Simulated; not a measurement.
# PbRb2Sb2, a composed functional: a self-consistent calculation at fixed positions

Program: an electronic-structure code (development build), plane waves with its own PAW datasets. The cell is a known structure type with other elements put in, then strained and with its atoms displaced. It was generated, and needn't be a real material.

## Input

Lengths are in Å, energies in eV and positions fractional. Keys for the starting density, mixing and convergence are left out.

```yaml
crystal:
  lattice:
    - [-2.447695, 3.920106, 5.059328]
    - [4.903278, -0.008536, 0.010455]
    - [2.434031, 3.923016, -5.068217]
  atoms:
    - { symbol: Pb, position: [0.986495, 0.03739, 0.010525] }
    - { symbol: Rb, position: [0.679844, 0.215209, 0.251056] }
    - { symbol: Rb, position: [0.287628, 0.761203, 0.706984] }
    - { symbol: Sb, position: [0.675198, 0.451639, 0.708122] }
    - { symbol: Sb, position: [0.274767, 0.516748, 0.299306] }
kpoints:
  mp_grid: { grid: [2, 3, 2], shift: [0, 0, 0] }
magnetization:
  spin_polarized: false
scf:
  occupations: { method: fermi_dirac }
hamiltonian:
  pseudopotentials: { kind: paw }
  xc:
    exchange: pbe
    correlation: pbe
    exx: [{ coeff: 0.267, omega: 0.944 }, { coeff: 0.121 }]
basis:
  ecutwfc: 420
```

## Result

The hybrid ran on the mesh above. Its free energy and density were then corrected to a 3×4×3 mesh, by adding the change that a PBE run showed between the two meshes.

- Free energy: -31424.9257 eV per cell, -6284.9851 eV per atom (its zero depends on the PAW datasets)
- Valence electrons: 62
- k-points at the start of the run: 8
- Spin: not polarised

Electrons near each atom are the smooth valence density's integral over a sphere (radii in Å: Pb 1.40, Rb 1.40, Sb 1.40). The spheres may overlap, only waves up to 11 Å⁻¹ are summed, and the values aren't ionic charges.

| Atom | Electrons |
|---|---|
| Pb 1 | 11.88 |
| Rb 2 | 7.49 |
| Rb 3 | 7.50 |
| Sb 4 | 13.02 |
| Sb 5 | 13.02 |

Long-wave Fourier components of the smooth valence density, as its integral over the cell times exp(-iG·r), in electrons:

| h k l | d, Å | Re | Im |
|---|---|---|---|
| 0 0 1 | 6.210 | 2.37 | -0.84 |
| 1 0 0 | 6.197 | -0.99 | -0.74 |
| 1 0 -1 | 5.069 | 23.1 | 6.37 |
| 0 1 0 | 4.421 | -10.9 | -4.46 |
| 1 -1 -1 | 4.407 | -9.28 | 1.56 |
| 1 -1 0 | 4.164 | 0.26 | 2.88 |
| 0 1 1 | 4.151 | 8.46 | -4.41 |
| 1 0 1 | 3.921 | 1.99 | 0.27 |
| 0 1 -1 | 3.225 | 18.2 | -1.63 |
| 1 1 0 | 3.215 | 24.7 | 2.59 |
| 2 -1 -1 | 3.210 | 16.7 | 4.22 |
| 1 -1 -2 | 3.208 | 23.3 | 2.49 |
| 1 0 -2 | 3.106 | 8.08 | -0.07 |
| 0 0 2 | 3.105 | -15.7 | -2.48 |

This state isn't known to be the ground state.
